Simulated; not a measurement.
# WYbSe2, PBE +U with spin-orbit coupling: a self-consistent calculation at fixed positions

Program: an electronic-structure code (development build), plane waves with its own PAW datasets. The cell is a known structure type with other elements put in, then strained and with its atoms displaced. It was generated, and needn't be a real material.

## Input

Lengths are in Å, energies in eV and positions fractional. Keys for the starting density, mixing and convergence are left out.

```yaml
crystal:
  lattice:
    - [1.852429, -3.184276, 0.011698]
    - [-1.823068, 1.053515, 6.816043]
    - [-1.867964, -3.193245, -0.00707]
  atoms:
    - { symbol: W, position: [0.027219, 0.499592, 0.487097], spin: 1, spin_axis: [0.50284, -0.86437, 0.00318] }
    - { symbol: Yb, position: [0.984929, 0.016577, 0.001914], spin: 1, spin_axis: [0.50284, -0.86437, 0.00318] }
    - { symbol: Se, position: [0.509296, 0.781889, 0.713661] }
    - { symbol: Se, position: [0.480618, 0.201717, 0.242348] }
kpoints:
  mp_grid: { grid: [6, 3, 6], shift: [0.5, 0.0, 0.0] }
magnetization:
  noncollinear: true
  spin_orbit: true
scf:
  occupations: { method: fermi_dirac }
hamiltonian:
  pseudopotentials: { kind: paw_fr }
  xc: pbe
  hubbard:
    sites:
      - { species: W, l: d, u_eff: 2.14 }
      - { species: Yb, l: f, u_eff: 3.79 }
    projectors: all-electron-ortho-atomic
basis:
  ecutwfc: 420
```

## Result

- Free energy: -35155.4245 eV per cell, -8788.8561 eV per atom (its zero depends on the PAW datasets)
- Energy extrapolated to zero smearing: -35155.4045 eV per cell
- Valence electrons: 70
- k-points at the start of the run: 108
- Spin: spinor wavefunctions
- Total spin moment of the cell: about (2.3, 0.4, 0.3) μB

Electrons near each atom are the smooth valence density's integral over a sphere (radii in Å: W 1.40, Yb 1.40, Se 1.40). The spheres may overlap, only waves up to 11 Å⁻¹ are summed, and the values aren't ionic charges. The spin moments are the program's own, under a smooth weight round each atom that overlaps its neighbours', so an atom can show some of a neighbour's spin and they needn't add up to the total.

| Atom | Electrons | Spin moment (x, y, z), μB |
|---|---|---|
| W 1 | 11.95 | 1.50, 0.24, 0.21 |
| Yb 2 | 22.69 | 0.00, 0.00, 0.00 |
| Se 3 | 15.27 | 0.01, 0.00, 0.00 |
| Se 4 | 15.47 | 0.01, 0.00, 0.00 |

Eigenvalues of the Hubbard occupation matrices (spin and orbital together):

- W 1 5d: 0.15 0.16 0.20 0.21 0.26 0.34 0.68 0.95 0.96 0.96
- Yb 2 4f: 0.97 0.97 0.97 0.98 0.98 0.98 0.99 0.99 0.99 0.99 1.00 1.00 1.00 1.00

Long-wave Fourier components of the smooth valence density, as its integral over the cell times exp(-iG·r), in electrons:

| h k l | d, Å | Re | Im |
|---|---|---|---|
| 0 1 0 | 6.826 | 17.0 | -1.93 |
| 0 2 0 | 3.413 | 5.19 | -5.80 |
| 0 0 1 | 3.185 | 7.35 | -1.14 |
| 1 -1 0 | 3.163 | 5.45 | 4.78 |
| 1 0 1 | 3.151 | 9.29 | 2.12 |
| 1 0 0 | 3.068 | 2.00 | -0.41 |
| 0 1 1 | 3.065 | 2.63 | -5.48 |
| 1 -1 1 | 3.043 | 2.57 | -0.12 |
| 0 1 -1 | 2.736 | 41.2 | -3.60 |
| 1 1 1 | 2.708 | 41.1 | 3.41 |
| 1 -2 0 | 2.706 | 39.6 | 2.14 |
| 1 1 0 | 2.537 | 2.42 | 0.35 |
| 0 2 1 | 2.522 | 0.92 | -5.58 |
| 1 -2 1 | 2.514 | -1.06 | 4.15 |

This state isn't known to be the ground state.
